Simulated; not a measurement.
# Si4Ni4, a composed functional: a self-consistent calculation at fixed positions

Program: an electronic-structure code (development build), plane waves with its own PAW datasets. The cell is a known structure type with other elements put in, at an estimated volume. It was generated, and needn't be a real material.

## Input

Lengths are in Å, energies in eV and positions fractional. Keys for the starting density, mixing and convergence are left out.

```yaml
crystal:
  lattice:
    - [5.402856, 0.0, 0.0]
    - [0.0, 3.121369, 0.0]
    - [0.0, 0.0, 6.097897]
  atoms:
    - { symbol: Si, position: [0.19, 0.25, 0.57] }
    - { symbol: Si, position: [0.31, 0.75, 0.07] }
    - { symbol: Si, position: [0.69, 0.25, 0.93] }
    - { symbol: Si, position: [0.81, 0.75, 0.43] }
    - { symbol: Ni, position: [0.005, 0.25, 0.2] }
    - { symbol: Ni, position: [0.495, 0.75, 0.7] }
    - { symbol: Ni, position: [0.505, 0.25, 0.3] }
    - { symbol: Ni, position: [0.995, 0.75, 0.8] }
kpoints:
  mp_grid: { grid: [2, 4, 2], shift: [0, 0, 0] }
magnetization:
  spin_polarized: false
scf:
  occupations: { method: gaussian, width: 0.0429 }
hamiltonian:
  pseudopotentials: { kind: paw }
  xc:
    exchange: pbe
    correlation: pbe
    exx: [{ coeff: 0.323, omega: 0.438 }, { coeff: 0.056 }]
basis:
  ecutwfc: 420
```

## Result

The hybrid ran on the mesh above. Its free energy and density were then corrected to a 4×6×3 mesh, by adding the change that a PBE run showed between the two meshes.

- Free energy: -25898.0855 eV per cell, -3237.2607 eV per atom (its zero depends on the PAW datasets)
- Valence electrons: 88
- k-points at the start of the run: 12
- Spin: not polarised

Electrons near each atom are the smooth valence density's integral over a sphere (radii in Å: Si 1.40, Ni 1.38). The spheres may overlap, only waves up to 11 Å⁻¹ are summed, and the values aren't ionic charges.

| Atom | Electrons |
|---|---|
| Si 1 | 3.51 |
| Si 2 | 3.51 |
| Si 3 | 3.51 |
| Si 4 | 3.51 |
| Ni 5 | 18.09 |
| Ni 6 | 18.09 |
| Ni 7 | 18.09 |
| Ni 8 | 18.09 |

Long-wave Fourier components of the smooth valence density, as its integral over the cell times exp(-iG·r), in electrons:

| h k l | d, Å | Re | Im |
|---|---|---|---|
| 1 0 1 | 4.044 | 16.4 | 0.00 |
| 1 0 -1 | 4.044 | 16.4 | 0.00 |
| 0 0 2 | 3.049 | -42.0 | 0.00 |
| 0 1 1 | 2.779 | -48.7 | 0.00 |
| 0 1 -1 | 2.779 | 48.7 | 0.00 |
| 2 0 0 | 2.701 | 49.7 | 0.00 |
| 1 0 2 | 2.655 | -2.78 | 0.00 |
| 1 0 -2 | 2.655 | 2.78 | 0.00 |
| 1 1 1 | 2.471 | 1.09 | 0.00 |
| 1 1 -1 | 2.471 | 1.09 | 0.00 |
| 1 -1 1 | 2.471 | -1.09 | 0.00 |
| 1 -1 -1 | 2.471 | -1.09 | 0.00 |
| 2 0 1 | 2.470 | -2.35 | 0.00 |
| 2 0 -1 | 2.470 | 2.35 | 0.00 |

This state isn't known to be the ground state.
